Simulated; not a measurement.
# Ga4, r2SCAN: a self-consistent calculation at fixed positions

Program: an electronic-structure code (development build), plane waves with its own PAW datasets. The cell is strained, with displaced atoms. It was generated, and needn't be a real material.

## Input

Lengths are in Å, energies in eV and positions fractional. Keys for the starting density, mixing and convergence are left out.

```yaml
crystal:
  lattice:
    - [5.726649, 0.053821, 0.001425]
    - [1.393941, -3.978636, -0.019259]
    - [-0.000779, -0.015296, -3.124079]
  atoms:
    - { symbol: Ga, position: [0.048925, 0.74508, 0.756304] }
    - { symbol: Ga, position: [0.573262, 0.728811, 0.717081] }
    - { symbol: Ga, position: [0.441567, 0.263918, 0.250916] }
    - { symbol: Ga, position: [0.9189, 0.271057, 0.254177] }
kpoints:
  mp_grid: { grid: [4, 5, 6], shift: [0.0, 0.5, 0.0] }
magnetization:
  spin_polarized: false
scf:
  occupations: { method: fermi_dirac }
  lower_state_search: "off"
hamiltonian:
  pseudopotentials: { kind: paw }
  xc: r2scan
basis:
  ecutwfc: 500
```

## Result

- Free energy: -15160.5373 eV per cell, -3790.1343 eV per atom (its zero depends on the PAW datasets)
- Energy extrapolated to zero smearing: -15160.5132 eV per cell
- Valence electrons: 52
- k-points at the start of the run: 62
- Spin: not polarised

Electrons near each atom are the smooth valence density's integral over a sphere (radii in Å: Ga 1.40). The spheres may overlap, only waves up to 11 Å⁻¹ are summed, and the values aren't ionic charges.

| Atom | Electrons |
|---|---|
| Ga 1 | 11.97 |
| Ga 2 | 12.02 |
| Ga 3 | 11.97 |
| Ga 4 | 12.02 |

Long-wave Fourier components of the smooth valence density, as its integral over the cell times exp(-iG·r), in electrons:

| h k l | d, Å | Re | Im |
|---|---|---|---|
| 1 0 0 | 5.422 | -0.04 | 3.07 |
| 0 1 0 | 3.991 | -3.94 | 0.03 |
| 1 1 0 | 3.862 | 0.45 | 0.48 |
| 0 0 1 | 3.124 | -1.84 | -0.20 |
| 1 -1 0 | 2.811 | 0.59 | -1.86 |
| 1 0 -1 | 2.711 | 1.79 | -2.15 |
| 2 0 0 | 2.711 | 23.0 | 1.28 |
| 1 0 1 | 2.703 | 1.72 | 0.19 |
| 2 1 0 | 2.679 | 22.5 | 0.94 |
| 0 1 1 | 2.472 | -31.7 | -0.60 |
| 0 1 -1 | 2.448 | 32.0 | -1.53 |
| 1 1 1 | 2.437 | 0.53 | 0.93 |
| 1 1 -1 | 2.421 | 0.57 | 3.09 |
| 1 2 0 | 2.105 | 0.16 | -0.02 |

This state isn't known to be the ground state.
